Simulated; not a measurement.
# VF3K, revPBE: a self-consistent calculation at fixed positions

Program: an electronic-structure code (development build), plane waves with its own PAW datasets. The cell is strained, with displaced atoms. It was generated, and needn't be a real material.

## Input

Lengths are in Å, energies in eV and positions fractional. Keys for the starting density, mixing and convergence are left out.

```yaml
crystal:
  lattice:
    - [4.268362, 0.007227, -0.153819]
    - [0.007227, 4.148872, -0.066567]
    - [-0.153819, -0.066567, 4.350465]
  atoms:
    - { symbol: V, position: [0.500386, 0.497278, 0.505545] }
    - { symbol: F, position: [0.489251, 0.496458, 0.998611] }
    - { symbol: F, position: [0.997799, 0.502875, 0.498071] }
    - { symbol: F, position: [0.499286, 0.999874, 0.493649] }
    - { symbol: K, position: [0.002384, 0.0064, 0.998255] }
kpoints:
  mp_grid: { grid: [4, 4, 4], shift: [0.0, 0.5, 0.0] }
magnetization:
  spin_polarized: true
  magnetic_field: -8.04
scf:
  occupations: { method: fermi_dirac }
hamiltonian:
  pseudopotentials: { kind: paw }
  xc: revpbe
basis:
  ecutwfc: 420
```

## Result

- Free energy: -6890.8047 eV per cell, -1378.1609 eV per atom (its zero depends on the PAW datasets)
- Energy extrapolated to zero smearing: -6890.8027 eV per cell
- Valence electrons: 43
- k-points at the start of the run: 32
- Spin: collinear
- Total spin moment of the cell: about -3.0 μB

Electrons near each atom are the smooth valence density's integral over a sphere (radii in Å: V 1.40, F 0.96, K 1.40). The spheres may overlap, only waves up to 11 Å⁻¹ are summed, and the values aren't ionic charges. The spin moments are the program's own, from other spheres that don't overlap.

| Atom | Electrons | Spin moment, μB |
|---|---|---|
| V 1 | 12.09 | -2.23 |
| F 2 | 6.71 | -0.02 |
| F 3 | 6.72 | -0.02 |
| F 4 | 6.74 | -0.03 |
| K 5 | 7.81 | 0.00 |

Long-wave Fourier components of the smooth valence density, as its integral over the cell times exp(-iG·r), in electrons:

| h k l | d, Å | Re | Im |
|---|---|---|---|
| 0 0 1 | 4.340 | -9.95 | 0.15 |
| 1 0 0 | 4.260 | -9.91 | -0.44 |
| 0 1 0 | 4.147 | -9.86 | -0.45 |
| 1 0 -1 | 3.155 | 8.25 | -0.40 |
| 0 1 -1 | 3.046 | 7.99 | 0.16 |
| 1 1 0 | 2.974 | 7.81 | 0.34 |
| 1 -1 0 | 2.969 | 7.82 | 0.01 |
| 0 1 1 | 2.953 | 7.79 | -0.72 |
| 1 0 1 | 2.938 | 7.74 | -0.65 |
| 1 1 -1 | 2.541 | 11.7 | -0.51 |
| 1 -1 -1 | 2.482 | 11.5 | 0.04 |
| 1 -1 1 | 2.420 | 11.2 | 1.22 |
| 1 1 1 | 2.375 | 11.0 | 0.69 |
| 0 0 2 | 2.170 | 22.8 | 0.15 |

This state isn't known to be the ground state.
